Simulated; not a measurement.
# Mn2S4K4, r2SCAN: a self-consistent calculation at fixed positions

Program: an electronic-structure code (development build), plane waves with its own PAW datasets. The cell is a known structure type with other elements put in, then strained and with its atoms displaced. It was generated, and needn't be a real material.

## Input

Lengths are in Å, energies in eV and positions fractional. Keys for the starting density, mixing and convergence are left out.

```yaml
crystal:
  lattice:
    - [0.16696, 0.183071, 6.455194]
    - [6.912815, -0.124062, 0.197546]
    - [3.260285, 6.442721, -2.932152]
  atoms:
    - { symbol: Mn, position: [0.199864, 0.983841, 0.985865] }
    - { symbol: Mn, position: [0.743634, 0.974929, 0.98549] }
    - { symbol: S, position: [0.903196, 0.264102, 0.819591] }
    - { symbol: S, position: [0.146973, 0.71551, 0.209788] }
    - { symbol: S, position: [0.601109, 0.122955, 0.204867] }
    - { symbol: S, position: [0.406171, 0.941993, 0.81576] }
    - { symbol: K, position: [0.160987, 0.240362, 0.317394] }
    - { symbol: K, position: [0.849045, 0.814334, 0.70124] }
    - { symbol: K, position: [0.347512, 0.497494, 0.724195] }
    - { symbol: K, position: [0.654175, 0.50617, 0.296297] }
kpoints:
  mp_grid: { grid: [3, 3, 3], shift: [0.5, 0.0, 0.0] }
magnetization:
  spin_polarized: false
scf:
  occupations: { method: fermi_dirac }
  lower_state_search: "off"
hamiltonian:
  pseudopotentials: { kind: paw }
  xc: r2scan
basis:
  ecutwfc: 500
```

## Result

- Free energy: -17606.5080 eV per cell, -1760.6508 eV per atom (its zero depends on the PAW datasets)
- Energy extrapolated to zero smearing: -17606.3655 eV per cell
- Valence electrons: 90
- k-points at the start of the run: 14
- Spin: not polarised

Electrons near each atom are the smooth valence density's integral over a sphere (radii in Å: Mn 1.40, S 1.32, K 1.40). The spheres may overlap, only waves up to 11 Å⁻¹ are summed, and the values aren't ionic charges.

| Atom | Electrons |
|---|---|
| Mn 1 | 14.70 |
| Mn 2 | 14.33 |
| S 3 | 5.35 |
| S 4 | 5.40 |
| S 5 | 5.20 |
| S 6 | 5.45 |
| K 7 | 7.82 |
| K 8 | 7.83 |
| K 9 | 7.81 |
| K 10 | 7.84 |

Long-wave Fourier components of the smooth valence density, as its integral over the cell times exp(-iG·r), in electrons:

| h k l | d, Å | Re | Im |
|---|---|---|---|
| 0 0 1 | 6.585 | 25.6 | 2.29 |
| 0 1 0 | 6.209 | 22.3 | 1.12 |
| 0 1 1 | 6.021 | 22.3 | 9.24 |
| 1 0 0 | 5.926 | 2.25 | -0.42 |
| 1 0 -1 | 5.653 | 3.00 | -1.04 |
| 1 1 0 | 4.845 | 2.93 | 3.00 |
| 1 -1 -1 | 4.582 | 3.59 | -2.58 |
| 1 1 1 | 3.938 | -1.56 | 0.42 |
| 1 -1 0 | 3.885 | 9.03 | 1.78 |
| 1 1 -1 | 3.868 | 10.3 | 0.55 |
| 0 1 -1 | 3.768 | 33.9 | -2.07 |
| 1 0 1 | 3.732 | 1.55 | 1.71 |
| 1 -1 -2 | 3.648 | 0.32 | -1.99 |
| 0 1 2 | 3.643 | 35.9 | 5.82 |

This state isn't known to be the ground state.
